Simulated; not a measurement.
# Si14, PBE: a self-consistent calculation at fixed positions

Program: an electronic-structure code (development build), plane waves with its own PAW datasets. The cell is a slab in vacuum. It was generated, and needn't be a real material.

## Input

Lengths are in Å, energies in eV and positions fractional. Keys for the starting density, mixing and convergence are left out.

```yaml
crystal:
  lattice:
    - [3.791159, 0.0, 0.0]
    - [-1.895157, -3.299304, 0.0]
    - [0.0, 0.0, 37.86375952]
  atoms:
    - { symbol: Si, position: [0.298575, 0.731372, 0.28611169] }
    - { symbol: Si, position: [0.602075, 0.399086, 0.36665617] }
    - { symbol: Si, position: [0.959934, 0.09271, 0.44779111] }
    - { symbol: Si, position: [0.267333, 0.720078, 0.5328048] }
    - { symbol: Si, position: [0.597902, 0.41435, 0.61353455] }
    - { symbol: Si, position: [0.942527, 0.071511, 0.69458551] }
    - { symbol: Si, position: [0.301073, 0.773791, 0.77551094] }
    - { symbol: Si, position: [0.31173, 0.718219, 0.22448907] }
    - { symbol: Si, position: [0.611354, 0.380832, 0.30531146] }
    - { symbol: Si, position: [0.95874, 0.059944, 0.38955546] }
    - { symbol: Si, position: [0.283534, 0.732564, 0.46892073] }
    - { symbol: Si, position: [0.620535, 0.37931, 0.55216473] }
    - { symbol: Si, position: [0.937457, 0.078154, 0.63175684] }
    - { symbol: Si, position: [0.259818, 0.728139, 0.71557747] }
kpoints:
  mp_grid: { grid: [6, 6, 1], shift: [0.0, 0.5, 0.0] }
magnetization:
  spin_polarized: false
scf:
  occupations: { method: fermi_dirac }
  lower_state_search: "off"
hamiltonian:
  pseudopotentials: { kind: paw }
  xc: pbe
efield:
  axis: 3
  dipole_correction: true
basis:
  ecutwfc: 420
```

## Result

- Free energy: -8896.3845 eV per cell, -635.4560 eV per atom (its zero depends on the PAW datasets)
- Energy extrapolated to zero smearing: -8896.3416 eV per cell
- Valence electrons: 56
- k-points at the start of the run: 18
- Spin: not polarised

Electrons near each atom are the smooth valence density's integral over a sphere (radii in Å: Si 1.40). The spheres may overlap, only waves up to 11 Å⁻¹ are summed, and the values aren't ionic charges.

| Atom | Electrons |
|---|---|
| Si 1 | 3.69 |
| Si 2 | 3.59 |
| Si 3 | 3.72 |
| Si 4 | 3.62 |
| Si 5 | 3.70 |
| Si 6 | 3.58 |
| Si 7 | 2.82 |
| Si 8 | 2.78 |
| Si 9 | 3.65 |
| Si 10 | 3.68 |
| Si 11 | 3.57 |
| Si 12 | 3.67 |
| Si 13 | 3.67 |
| Si 14 | 3.69 |

Long-wave Fourier components of the smooth valence density, as its integral over the cell times exp(-iG·r), in electrons:

| h k l | d, Å | Re | Im |
|---|---|---|---|
| 0 0 1 | 37.864 | -29.8 | 0.08 |
| 0 0 2 | 18.932 | -6.48 | -0.03 |
| 0 0 3 | 12.621 | 7.09 | 0.00 |
| 0 0 4 | 9.466 | 4.36 | -0.07 |
| 0 0 5 | 7.573 | -1.26 | 0.04 |
| 0 0 6 | 6.311 | -3.07 | 0.17 |
| 0 0 7 | 5.409 | 0.96 | -0.23 |
| 0 0 8 | 4.733 | -0.27 | -0.08 |
| 0 0 9 | 4.207 | -0.64 | 0.42 |
| 0 0 10 | 3.786 | 1.53 | -0.35 |
| 0 0 11 | 3.442 | 4.66 | -0.04 |
| 0 1 0 | 3.299 | -0.23 | 2.11 |
| 1 0 0 | 3.287 | -0.89 | -2.66 |
| 1 -1 0 | 3.287 | -2.51 | 1.20 |

This state isn't known to be the ground state.
